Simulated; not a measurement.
# Ba3In2Br2O5, a composed functional: a self-consistent calculation at fixed positions

Program: an electronic-structure code (development build), plane waves with its own PAW datasets. The cell is disordered. It was generated, and needn't be a real material.

## Input

Lengths are in Å, energies in eV and positions fractional. Keys for the starting density, mixing and convergence are left out.

```yaml
crystal:
  lattice:
    - [6.973722, 0.651443, -0.482645]
    - [0.840325, 5.524138, 0.002486]
    - [0.137439, -0.989247, 6.188889]
  atoms:
    - { symbol: Ba, position: [0.624706, 0.201085, 0.399178] }
    - { symbol: Ba, position: [0.197753, 0.609474, 0.183989] }
    - { symbol: Ba, position: [0.548013, 0.710662, 0.846736] }
    - { symbol: In, position: [0.00158, 0.23296, 0.776469] }
    - { symbol: In, position: [0.841126, 0.64744, 0.473223] }
    - { symbol: Br, position: [0.033195, 0.191592, 0.28253] }
    - { symbol: Br, position: [0.290792, 0.011172, 0.528754] }
    - { symbol: O, position: [0.128708, 0.677053, 0.653302] }
    - { symbol: O, position: [0.944886, 0.975267, 0.00114] }
    - { symbol: O, position: [0.799138, 0.970993, 0.748713] }
    - { symbol: O, position: [0.822076, 0.429001, 0.092342] }
    - { symbol: O, position: [0.23809, 0.110794, 0.029449] }
kpoints:
  mp_grid: { grid: [3, 4, 3], shift: [0.0, 0.5, 0.5] }
magnetization:
  spin_polarized: false
scf:
  occupations: { method: fermi_dirac, width: 0.0718 }
  lower_state_search: "off"
hamiltonian:
  pseudopotentials: { kind: paw }
  xc: { exchange: { slater: 0.88, pbe: 0.12 }, correlation: pbe }
basis:
  ecutwfc: 420
```

## Result

- Free energy: -36165.4146 eV per cell, -3013.7845 eV per atom (its zero depends on the PAW datasets)
- Energy extrapolated to zero smearing: -36165.3700 eV per cell
- Valence electrons: 100
- k-points at the start of the run: 18
- Spin: not polarised

Electrons near each atom are the smooth valence density's integral over a sphere (radii in Å: Ba 1.40, In 1.40, Br 1.40, O 0.95). The spheres may overlap, only waves up to 11 Å⁻¹ are summed, and the values aren't ionic charges.

| Atom | Electrons |
|---|---|
| Ba 1 | 7.44 |
| Ba 2 | 7.42 |
| Ba 3 | 7.38 |
| In 4 | 11.48 |
| In 5 | 11.60 |
| Br 6 | 6.43 |
| Br 7 | 6.28 |
| O 8 | 5.38 |
| O 9 | 5.43 |
| O 10 | 5.46 |
| O 11 | 5.46 |
| O 12 | 5.49 |

Long-wave Fourier components of the smooth valence density, as its integral over the cell times exp(-iG·r), in electrons:

| h k l | d, Å | Re | Im |
|---|---|---|---|
| 1 0 0 | 6.811 | 25.5 | 5.73 |
| 0 0 1 | 6.194 | -2.04 | 5.78 |
| 0 1 0 | 5.368 | 4.68 | -1.84 |
| 1 1 0 | 4.800 | -1.38 | -11.9 |
| 1 0 -1 | 4.641 | 5.71 | -9.07 |
| 1 0 1 | 4.527 | -0.15 | -1.91 |
| 0 1 -1 | 4.376 | 8.15 | -14.4 |
| 1 1 -1 | 4.091 | 4.91 | -10.4 |
| 1 -1 0 | 3.804 | 1.32 | 1.25 |
| 0 1 1 | 3.798 | 0.41 | 0.97 |
| 1 1 1 | 3.553 | 12.2 | -7.84 |
| 2 0 0 | 3.406 | -3.53 | 2.61 |
| 1 -1 1 | 3.374 | -5.63 | 17.1 |
| 2 1 0 | 3.241 | -0.80 | -6.17 |

This state isn't known to be the ground state.
